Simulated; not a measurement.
# Cu4O4Cl4B4, a composed functional: a self-consistent calculation at fixed positions

Program: an electronic-structure code (development build), plane waves with its own PAW datasets. The cell is a known structure type with other elements put in, then strained and with its atoms displaced. It was generated, and needn't be a real material.

## Input

Lengths are in Å, energies in eV and positions fractional. Keys for the starting density, mixing and convergence are left out.

```yaml
crystal:
  lattice:
    - [3.787324, 0.023104, 4.99495]
    - [0.043294, 6.97113, -0.001037]
    - [-2.696599, -0.01779, 4.990998]
  atoms:
    - { symbol: Cu, position: [0.029088, 0.111615, 0.24514] }
    - { symbol: Cu, position: [0.968066, 0.615851, 0.252935] }
    - { symbol: Cu, position: [0.97327, 0.88067, 0.747971] }
    - { symbol: Cu, position: [0.032923, 0.382327, 0.743896] }
    - { symbol: O, position: [0.885049, 0.141776, 0.646411] }
    - { symbol: O, position: [0.115562, 0.652887, 0.845749] }
    - { symbol: O, position: [0.124566, 0.848879, 0.345092] }
    - { symbol: O, position: [0.882397, 0.353744, 0.164207] }
    - { symbol: Cl, position: [0.317435, 0.091269, 0.813152] }
    - { symbol: Cl, position: [0.675921, 0.589538, 0.688935] }
    - { symbol: Cl, position: [0.691301, 0.91576, 0.169125] }
    - { symbol: Cl, position: [0.307659, 0.405263, 0.324822] }
    - { symbol: B, position: [0.667008, 0.128302, 0.842337] }
    - { symbol: B, position: [0.32682, 0.622269, 0.640911] }
    - { symbol: B, position: [0.327098, 0.87561, 0.144494] }
    - { symbol: B, position: [0.66672, 0.374669, 0.353648] }
kpoints:
  mp_grid: { grid: [3, 3, 4], shift: [0.0, 0.0, 0.5] }
magnetization:
  spin_polarized: false
scf:
  occupations: { method: fermi_dirac }
  lower_state_search: "off"
hamiltonian:
  pseudopotentials: { kind: paw }
  xc: { exchange: { rpbe: 0.69, rpw86: 0.31 }, correlation: pbe }
basis:
  ecutwfc: 420
```

## Result

- Free energy: -33800.4712 eV per cell, -2112.5295 eV per atom (its zero depends on the PAW datasets)
- Energy extrapolated to zero smearing: -33800.3091 eV per cell
- Valence electrons: 140
- k-points at the start of the run: 18
- Spin: not polarised

Electrons near each atom are the smooth valence density's integral over a sphere (radii in Å: Cu 1.40, O 0.95, Cl 1.28, B 1.15). The spheres may overlap, only waves up to 11 Å⁻¹ are summed, and the values aren't ionic charges.

| Atom | Electrons |
|---|---|
| Cu 1 | 18.58 |
| Cu 2 | 18.55 |
| Cu 3 | 18.65 |
| Cu 4 | 18.51 |
| O 5 | 5.85 |
| O 6 | 5.85 |
| O 7 | 5.89 |
| O 8 | 5.87 |
| Cl 9 | 6.20 |
| Cl 10 | 6.20 |
| Cl 11 | 6.21 |
| Cl 12 | 6.22 |
| B 13 | 3.26 |
| B 14 | 3.25 |
| B 15 | 3.45 |
| B 16 | 3.36 |

Long-wave Fourier components of the smooth valence density, as its integral over the cell times exp(-iG·r), in electrons:

| h k l | d, Å | Re | Im |
|---|---|---|---|
| 0 1 0 | 6.971 | 0.48 | 0.37 |
| 1 0 0 | 5.706 | 71.0 | -0.76 |
| 0 0 1 | 5.164 | -1.05 | 0.15 |
| 1 0 1 | 4.993 | 0.03 | -0.20 |
| 1 1 0 | 4.439 | -1.75 | 0.65 |
| 1 -1 0 | 4.392 | 2.62 | -0.77 |
| 0 1 -1 | 4.170 | 4.54 | 0.77 |
| 0 1 1 | 4.129 | 3.89 | 0.47 |
| 1 -1 1 | 4.059 | -13.9 | 0.27 |
| 1 1 1 | 4.058 | -14.7 | -0.50 |
| 0 2 0 | 3.485 | 8.35 | 0.15 |
| 1 0 -1 | 3.222 | -1.59 | 1.13 |
| 2 0 1 | 3.099 | 1.56 | 0.54 |
| 1 2 0 | 2.989 | 1.63 | 1.15 |

This state isn't known to be the ground state.
